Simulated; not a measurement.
# EuBe, a composed functional: a self-consistent calculation at fixed positions

Program: an electronic-structure code (development build), plane waves with its own PAW datasets. The cell is a known structure type with other elements put in, at an estimated volume. It was generated, and needn't be a real material.

## Input

Lengths are in Å, energies in eV and positions fractional. Keys for the starting density, mixing and convergence are left out.

```yaml
crystal:
  lattice:
    - [0.0, 2.58375, 2.58375]
    - [2.58375, 0.0, 2.58375]
    - [2.58375, 2.58375, 0.0]
  atoms:
    - { symbol: Eu, position: [0.0, 0.0, 0.0] }
    - { symbol: Be, position: [0.5, 0.5, 0.5] }
kpoints:
  mp_grid: { grid: [4, 4, 4], shift: [0, 0, 0] }
magnetization:
  spin_polarized: false
scf:
  occupations: { method: fermi_dirac }
hamiltonian:
  pseudopotentials: { kind: paw }
  xc: { exchange: pbesol, correlation: pbesol, exx: { coeff: 0.326 } }
basis:
  ecutwfc: 420
```

## Result

The hybrid ran on the mesh above. Its free energy and density were then corrected to a 6×6×6 mesh, by adding the change that a PBEsol run showed between the two meshes.

- Free energy: -8783.1531 eV per cell, -4391.5766 eV per atom (its zero depends on the PAW datasets)
- Valence electrons: 19
- Spin: not polarised

Electrons near each atom are the smooth valence density's integral over a sphere (radii in Å: Eu 1.40, Be 1.31). The spheres may overlap, only waves up to 11 Å⁻¹ are summed, and the values aren't ionic charges.

| Atom | Electrons |
|---|---|
| Eu 1 | 14.87 |
| Be 2 | 2.03 |

Long-wave Fourier components of the smooth valence density, as its integral over the cell times exp(-iG·r), in electrons:

| h k l | d, Å | Re | Im |
|---|---|---|---|
| 0 0 1 | 2.983 | 8.88 | 0.00 |
| 0 1 0 | 2.983 | 8.88 | 0.00 |
| 1 0 0 | 2.983 | 8.88 | 0.00 |
| 1 1 1 | 2.983 | 8.88 | 0.00 |
| 0 1 1 | 2.584 | 8.37 | 0.00 |
| 1 0 1 | 2.584 | 8.37 | 0.00 |
| 1 1 0 | 2.584 | 8.37 | 0.00 |
| 0 1 -1 | 1.827 | 4.93 | 0.00 |
| 1 0 -1 | 1.827 | 4.90 | 0.00 |
| 1 1 2 | 1.827 | 4.93 | 0.00 |
| 1 -1 0 | 1.827 | 4.90 | 0.00 |
| 1 2 1 | 1.827 | 4.93 | 0.00 |
| 2 1 1 | 1.827 | 4.90 | 0.00 |
| 0 1 2 | 1.558 | 3.52 | 0.00 |

A later search on this cell and these settings reached a lower state, so the state above isn't the ground state.
